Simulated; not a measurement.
# Li8Te4O12, r2SCAN: a self-consistent calculation at fixed positions

Program: an electronic-structure code (development build), plane waves with its own PAW datasets. The cell is strained, with displaced atoms. It was generated, and needn't be a real material.

## Input

Lengths are in Å, energies in eV and positions fractional. Keys for the starting density, mixing and convergence are left out.

```yaml
crystal:
  lattice:
    - [7.728417, 4.826348, -0.23953]
    - [2.527263, -4.748739, 0.080782]
    - [1.546858, 0.354275, -14.773157]
  atoms:
    - { symbol: Li, position: [0.495885, 0.177607, 0.064896] }
    - { symbol: Li, position: [0.973473, 0.660132, 0.07879] }
    - { symbol: Li, position: [0.180676, 0.896765, 0.936] }
    - { symbol: Li, position: [0.671625, 0.327007, 0.926291] }
    - { symbol: Li, position: [0.018374, 0.358616, 0.944387] }
    - { symbol: Li, position: [0.512594, 0.828032, 0.933039] }
    - { symbol: Li, position: [0.329165, 0.622509, 0.067737] }
    - { symbol: Li, position: [0.831927, 0.155813, 0.055393] }
    - { symbol: Te, position: [0.121482, 0.134295, 0.167115] }
    - { symbol: Te, position: [0.627909, 0.606227, 0.153503] }
    - { symbol: Te, position: [0.372769, 0.375279, 0.844311] }
    - { symbol: Te, position: [0.861705, 0.86473, 0.834249] }
    - { symbol: O, position: [0.172733, 0.829043, 0.092801] }
    - { symbol: O, position: [0.663636, 0.364145, 0.08562] }
    - { symbol: O, position: [0.480719, 0.147176, 0.919044] }
    - { symbol: O, position: [0.986536, 0.654337, 0.919752] }
    - { symbol: O, position: [0.328446, 0.646613, 0.924515] }
    - { symbol: O, position: [0.836675, 0.121091, 0.921949] }
    - { symbol: O, position: [0.011465, 0.33726, 0.080698] }
    - { symbol: O, position: [0.511334, 0.809389, 0.085147] }
    - { symbol: O, position: [0.274989, 0.314649, 0.118057] }
    - { symbol: O, position: [0.818244, 0.794086, 0.144473] }
    - { symbol: O, position: [0.171322, 0.140502, 0.87292] }
    - { symbol: O, position: [0.685889, 0.670521, 0.868984] }
kpoints:
  mp_grid: { grid: [2, 4, 2], shift: [0.5, 0.5, 0.0] }
magnetization:
  spin_polarized: false
scf:
  occupations: { method: fermi_dirac }
  lower_state_search: "off"
hamiltonian:
  pseudopotentials: { kind: paw }
  xc: r2scan
basis:
  ecutwfc: 500
```

## Result

- Free energy: -36448.1770 eV per cell, -1518.6740 eV per atom (its zero depends on the PAW datasets)
- Energy extrapolated to zero smearing: -36448.1770 eV per cell
- Valence electrons: 160
- k-points at the start of the run: 8
- Spin: not polarised

Electrons near each atom are the smooth valence density's integral over a sphere (radii in Å: Li 1.40, Te 1.40, O 0.95). The spheres may overlap, only waves up to 11 Å⁻¹ are summed, and the values aren't ionic charges.

| Atom | Electrons |
|---|---|
| Li 1 | 3.34 |
| Li 2 | 3.95 |
| Li 3 | 4.14 |
| Li 4 | 3.37 |
| Li 5 | 4.00 |
| Li 6 | 3.84 |
| Li 7 | 3.90 |
| Li 8 | 3.35 |
| Te 9 | 14.67 |
| Te 10 | 15.12 |
| Te 11 | 14.13 |
| Te 12 | 14.37 |
| O 13 | 5.64 |
| O 14 | 5.97 |
| O 15 | 5.67 |
| O 16 | 5.60 |
| O 17 | 5.70 |
| O 18 | 5.73 |
| O 19 | 5.68 |
| O 20 | 5.71 |
| O 21 | 5.88 |
| O 22 | 5.69 |
| O 23 | 5.60 |
| O 24 | 5.74 |

Long-wave Fourier components of the smooth valence density, as the integral over the cell of the density times exp(-iG·r), in electrons:

| h k l | d, Å | Re | Im |
|---|---|---|---|
| 0 0 1 | 14.734 | 112 | -1.19 |
| 1 0 0 | 9.018 | 1.71 | 0.48 |
| 1 0 1 | 8.172 | -1.33 | -2.65 |
| 0 0 2 | 7.367 | 12.1 | -1.06 |
| 1 0 -1 | 7.287 | 1.03 | 1.61 |
| 1 0 2 | 6.101 | -2.72 | -3.84 |
| 1 0 -2 | 5.377 | -2.63 | -0.44 |
| 0 1 0 | 5.366 | -3.20 | 0.99 |
| 0 1 1 | 5.078 | -4.63 | 3.54 |
| 0 1 -1 | 5.006 | -2.09 | -3.34 |
| 0 0 3 | 4.911 | -59.4 | 0.37 |
| 1 -1 0 | 4.764 | 45.3 | -0.16 |
| 1 -1 1 | 4.598 | 18.4 | 0.97 |
| 1 0 3 | 4.566 | 0.33 | -1.18 |

This state isn't known to be the ground state.
